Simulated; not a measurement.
# Sr2F12Pb2, PBE: a self-consistent calculation at fixed positions

Program: an electronic-structure code (development build), plane waves with its own PAW datasets. The cell is a slab in vacuum. It was generated, and needn't be a real material.

## Input

Lengths are in Å, energies in eV and positions fractional. Keys for the starting density, mixing and convergence are left out.

```yaml
crystal:
  lattice:
    - [9.327212, 0.0, 0.0]
    - [0.091612, 5.339799, 0.0]
    - [0.0, 0.0, 19.80131221]
  atoms:
    - { symbol: Sr, position: [0.00785, 0.999527, 0.40197216] }
    - { symbol: Sr, position: [0.492411, 0.028395, 0.38954977] }
    - { symbol: F, position: [0.26026, 0.173756, 0.4447331] }
    - { symbol: F, position: [0.739983, 0.799504, 0.4302703] }
    - { symbol: F, position: [0.236494, 0.78188, 0.60241829] }
    - { symbol: F, position: [0.753291, 0.170743, 0.61045024] }
    - { symbol: F, position: [0.768584, 0.797511, 0.60295808] }
    - { symbol: F, position: [0.235454, 0.169489, 0.60718412] }
    - { symbol: F, position: [0.730896, 0.200497, 0.44105689] }
    - { symbol: F, position: [0.249458, 0.7799, 0.43082744] }
    - { symbol: F, position: [0.484114, 0.011072, 0.52866119] }
    - { symbol: F, position: [0.00336, 0.487134, 0.39284968] }
    - { symbol: F, position: [0.993544, 0.499823, 0.52051782] }
    - { symbol: F, position: [0.489249, 0.498073, 0.52195268] }
    - { symbol: Pb, position: [0.2487, 0.532065, 0.52636048] }
    - { symbol: Pb, position: [0.733693, 0.503623, 0.51468338] }
kpoints:
  mp_grid: { grid: [2, 4, 1], shift: [0.0, 0.5, 0.0] }
magnetization:
  spin_polarized: false
scf:
  occupations: { method: fermi_dirac }
hamiltonian:
  pseudopotentials: { kind: paw }
  xc: pbe
basis:
  ecutwfc: 420
```

## Result

- Free energy: -40599.1347 eV per cell, -2537.4459 eV per atom (its zero depends on the PAW datasets)
- Energy extrapolated to zero smearing: -40599.0054 eV per cell
- Valence electrons: 132
- k-points at the start of the run: 4
- Spin: not polarised

Electrons near each atom are the smooth valence density's integral over a sphere (radii in Å: Sr 1.40, F 0.96, Pb 1.40). The spheres may overlap, only waves up to 11 Å⁻¹ are summed, and the values aren't ionic charges.

| Atom | Electrons |
|---|---|
| Sr 1 | 7.88 |
| Sr 2 | 7.90 |
| F 3 | 6.64 |
| F 4 | 6.66 |
| F 5 | 6.58 |
| F 6 | 6.43 |
| F 7 | 6.45 |
| F 8 | 6.46 |
| F 9 | 6.67 |
| F 10 | 6.66 |
| F 11 | 6.51 |
| F 12 | 6.64 |
| F 13 | 6.61 |
| F 14 | 6.64 |
| Pb 15 | 11.80 |
| Pb 16 | 11.74 |

Long-wave Fourier components of the smooth valence density, as the integral over the cell of the density times exp(-iG·r), in electrons:

| h k l | d, Å | Re | Im |
|---|---|---|---|
| 0 0 1 | 19.801 | -116 | -2.50 |
| 0 0 2 | 9.901 | 76.9 | 4.05 |
| 1 0 0 | 9.326 | -0.39 | -1.97 |
| 1 0 1 | 8.437 | 2.34 | -1.71 |
| 1 0 -1 | 8.437 | 1.35 | 5.30 |
| 1 0 2 | 6.788 | -6.76 | 4.82 |
| 1 0 -2 | 6.788 | -4.27 | -7.38 |
| 0 0 3 | 6.600 | -29.7 | -4.18 |
| 1 0 3 | 5.388 | 11.9 | -6.68 |
| 1 0 -3 | 5.388 | 7.44 | 7.61 |
| 0 1 0 | 5.340 | -2.73 | 1.81 |
| 0 1 1 | 5.156 | 5.87 | -6.42 |
| 0 1 -1 | 5.156 | 7.06 | 2.83 |
| 0 0 4 | 4.950 | -7.31 | 2.89 |

This state isn't known to be the ground state.
